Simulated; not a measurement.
# La2S2O2Ag2Sb2Be2Na2, r2SCAN: a self-consistent calculation at fixed positions

Program: an electronic-structure code (development build), plane waves with its own PAW datasets. The cell is a stack of two films. It was generated, and needn't be a real material.

## Input

Lengths are in Å, energies in eV and positions fractional. Keys for the starting density, mixing and convergence are left out.

```yaml
crystal:
  lattice:
    - [9.120783, 0.037783, -0.038708]
    - [-0.016876, -4.102339, -0.019872]
    - [-0.035371, 0.040655, 8.332548]
  atoms:
    - { symbol: La, position: [0.819077, 0.572875, 0.353026] }
    - { symbol: La, position: [0.549759, 0.080399, 0.118113] }
    - { symbol: S, position: [0.381487, 0.572291, 0.352446] }
    - { symbol: S, position: [0.990981, 0.079296, 0.118418] }
    - { symbol: O, position: [0.693524, 0.566181, 0.116709] }
    - { symbol: O, position: [0.686575, 0.08397, 0.350754] }
    - { symbol: Ag, position: [0.192811, 0.579241, 0.115609] }
    - { symbol: Ag, position: [0.184494, 0.079486, 0.349742] }
    - { symbol: Sb, position: [0.78923, 0.727877, 0.740776] }
    - { symbol: Sb, position: [0.299123, 0.227104, 0.876986] }
    - { symbol: Be, position: [0.301613, 0.731256, 0.732192] }
    - { symbol: Be, position: [0.8009, 0.226214, 0.878835] }
    - { symbol: Na, position: [0.549621, 0.235671, 0.590061] }
    - { symbol: Na, position: [0.043167, 0.233434, 0.588426] }
kpoints:
  mp_grid: { grid: [2, 5, 2], shift: [0.5, 0.0, 0.0] }
magnetization:
  spin_polarized: false
scf:
  occupations: { method: cold, width: 0.0613 }
  lower_state_search: "off"
hamiltonian:
  pseudopotentials: { kind: paw }
  xc: r2scan
basis:
  ecutwfc: 500
```

## Result

- Free energy: -46855.7752 eV per cell, -3346.8411 eV per atom (its zero depends on the PAW datasets)
- Energy extrapolated to zero smearing: -46855.7752 eV per cell
- Valence electrons: 136
- k-points at the start of the run: 10
- Spin: not polarised

Electrons near each atom are the smooth valence density's integral over a sphere (radii in Å: La 1.40, S 1.32, O 0.95, Ag 1.40, Sb 1.40, Be 1.31, Na 1.40). The spheres may overlap, only waves up to 11 Å⁻¹ are summed, and the values aren't ionic charges.

| Atom | Electrons |
|---|---|
| La 1 | 8.25 |
| La 2 | 8.22 |
| S 3 | 5.25 |
| S 4 | 5.23 |
| O 5 | 5.66 |
| O 6 | 5.70 |
| Ag 7 | 18.08 |
| Ag 8 | 18.04 |
| Sb 9 | 13.29 |
| Sb 10 | 13.34 |
| Be 11 | 1.54 |
| Be 12 | 1.61 |
| Na 13 | 8.27 |
| Na 14 | 8.35 |

Long-wave Fourier components of the smooth valence density, as its integral over the cell times exp(-iG·r), in electrons:

| h k l | d, Å | Re | Im |
|---|---|---|---|
| 1 0 0 | 9.120 | 4.85 | -13.6 |
| 0 0 1 | 8.332 | 1.63 | -21.5 |
| 1 0 -1 | 6.178 | 9.72 | -7.06 |
| 1 0 1 | 6.125 | -18.2 | -15.1 |
| 2 0 0 | 4.560 | -33.6 | -18.1 |
| 0 0 2 | 4.166 | -11.5 | -3.90 |
| 0 1 0 | 4.102 | 0.99 | -15.6 |
| 2 0 -1 | 4.015 | 11.0 | -4.78 |
| 2 0 1 | 3.986 | -33.5 | 10.7 |
| 1 0 -2 | 3.802 | -12.8 | -6.93 |
| 1 0 2 | 3.777 | 6.47 | -10.2 |
| 1 -1 0 | 3.753 | 16.9 | -9.14 |
| 1 1 0 | 3.729 | -19.2 | 2.60 |
| 0 1 -1 | 3.695 | -15.1 | 11.1 |

This state isn't known to be the ground state.
